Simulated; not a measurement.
# Tl2As2Na2, a composed functional: a self-consistent calculation at fixed positions

Program: an electronic-structure code (development build), plane waves with its own PAW datasets. The cell is a known structure type with other elements put in, at an estimated volume, with no exact symmetry. It was generated, and needn't be a real material.

## Input

Lengths are in Å, energies in eV and positions fractional. Keys for the starting density, mixing and convergence are left out.

```yaml
crystal:
  lattice:
    - [1.92528588, 3.60186025, 0.14843331]
    - [-1.99807663, 3.64388636, -0.0045965]
    - [0.44845442, 0.24336285, 12.09164007]
  atoms:
    - { symbol: Tl, position: [0.005586, 0.012611, 0.343086] }
    - { symbol: Tl, position: [0.927866, 0.024481, 0.865443] }
    - { symbol: As, position: [0.378642, 0.283938, 0.4819] }
    - { symbol: As, position: [0.698272, 0.660718, 0.955391] }
    - { symbol: Na, position: [0.712263, 0.638725, 0.654279] }
    - { symbol: Na, position: [0.366916, 0.311121, 0.141056] }
kpoints:
  mp_grid: { grid: [5, 5, 2], shift: [0.5, 0.0, 0.5] }
magnetization:
  spin_polarized: false
scf:
  occupations: { method: fermi_dirac }
  lower_state_search: "off"
hamiltonian:
  pseudopotentials: { kind: paw }
  xc: { exchange: r2scan, correlation: pbe }
basis:
  ecutwfc: 500
```

## Result

- Free energy: -35618.6404 eV per cell, -5936.4401 eV per atom (its zero depends on the PAW datasets)
- Energy extrapolated to zero smearing: -35618.5897 eV per cell
- Valence electrons: 74
- k-points at the start of the run: 25
- Spin: not polarised

Electrons near each atom are the smooth valence density's integral over a sphere (radii in Å: Tl 1.40, As 1.40, Na 1.40). The spheres may overlap, only waves up to 11 Å⁻¹ are summed, and the values aren't ionic charges.

| Atom | Electrons |
|---|---|
| Tl 1 | 11.29 |
| Tl 2 | 11.48 |
| As 3 | 13.92 |
| As 4 | 14.25 |
| Na 5 | 8.19 |
| Na 6 | 8.17 |

Long-wave Fourier components of the smooth valence density, as its integral over the cell times exp(-iG·r), in electrons:

| h k l | d, Å | Re | Im |
|---|---|---|---|
| 0 0 1 | 12.057 | 1.44 | 1.74 |
| 0 0 2 | 6.029 | 14.5 | 15.6 |
| 0 0 3 | 4.019 | -1.21 | 6.75 |
| 1 1 0 | 3.620 | -4.22 | 2.94 |
| 1 1 1 | 3.507 | 10.5 | -11.7 |
| 0 1 0 | 3.477 | 0.56 | -4.38 |
| 1 1 -1 | 3.428 | -10.3 | -4.98 |
| 1 0 0 | 3.410 | -2.72 | 7.47 |
| 0 1 -1 | 3.385 | 11.1 | 15.7 |
| 1 0 1 | 3.358 | -13.2 | 13.5 |
| 0 1 1 | 3.299 | -14.1 | 7.93 |
| 1 0 -1 | 3.210 | 18.3 | 11.2 |
| 1 1 2 | 3.162 | -10.8 | 18.1 |
| 1 0 2 | 3.084 | -17.4 | 15.0 |

This state isn't known to be the ground state.
